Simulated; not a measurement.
# CoN2H2S2, a composed functional: a self-consistent calculation at fixed positions

Program: an electronic-structure code (development build), plane waves with its own PAW datasets. The cell is a known structure type with other elements put in, at an estimated volume. It was generated, and needn't be a real material.

## Input

Lengths are in Å, energies in eV and positions fractional. Keys for the starting density, mixing and convergence are left out.

```yaml
crystal:
  lattice:
    - [0.0, 3.686358, 0.0]
    - [5.273965, -1.843179, 0.0]
    - [1.727231, 0.0, -5.853486]
  atoms:
    - { symbol: Co, position: [0.0, 0.0, 0.0] }
    - { symbol: "N", position: [0.86201, 0.72402, 0.82944] }
    - { symbol: "N", position: [0.13799, 0.27598, 0.17056] }
    - { symbol: H, position: [0.7618, 0.5236, 0.7829] }
    - { symbol: H, position: [0.2382, 0.4764, 0.2171] }
    - { symbol: S, position: [0.6218, 0.2436, 0.739] }
    - { symbol: S, position: [0.3782, 0.7564, 0.261] }
kpoints:
  mp_grid: { grid: [5, 4, 3], shift: [0.0, 0.5, 0.0] }
magnetization:
  spin_polarized: false
scf:
  occupations: { method: cold, width: 0.0257 }
  lower_state_search: "off"
hamiltonian:
  pseudopotentials: { kind: paw }
  xc: { exchange: r2scan, correlation: pbesol }
basis:
  ecutwfc: 500
```

## Result

- Free energy: -7746.9109 eV per cell, -1106.7016 eV per atom (its zero depends on the PAW datasets)
- Energy extrapolated to zero smearing: -7746.9108 eV per cell
- Valence electrons: 41
- k-points at the start of the run: 30
- Spin: not polarised

Electrons near each atom are the smooth valence density's integral over a sphere (radii in Å: Co 1.39, N 1.02, H 0.66, S 1.32). The spheres may overlap, only waves up to 11 Å⁻¹ are summed, and the values aren't ionic charges.

| Atom | Electrons |
|---|---|
| Co 1 | 16.47 |
| N 2 | 4.49 |
| N 3 | 4.49 |
| H 4 | 0.82 |
| H 5 | 0.82 |
| S 6 | 5.13 |
| S 7 | 5.13 |

Long-wave Fourier components of the smooth valence density, as its integral over the cell times exp(-iG·r), in electrons:

| h k l | d, Å | Re | Im |
|---|---|---|---|
| 0 0 1 | 5.854 | 19.3 | 0.00 |
| 0 1 0 | 5.058 | 12.4 | 0.00 |
| 0 1 1 | 4.511 | 14.2 | 0.00 |
| 1 0 0 | 3.464 | 13.5 | 0.00 |
| 1 -1 0 | 3.464 | 13.5 | 0.00 |
| 0 1 -1 | 3.383 | 12.6 | 0.00 |
| 1 0 1 | 3.116 | 5.65 | 0.00 |
| 1 -1 -1 | 3.116 | 5.66 | 0.00 |
| 0 0 2 | 2.927 | 3.08 | 0.00 |
| 0 1 2 | 2.916 | 7.75 | 0.00 |
| 1 0 -1 | 2.862 | 22.7 | 0.00 |
| 1 -1 1 | 2.862 | 22.7 | 0.00 |
| 0 2 1 | 2.606 | 11.5 | 0.00 |
| 0 2 0 | 2.529 | 3.33 | 0.00 |

This state isn't known to be the ground state.
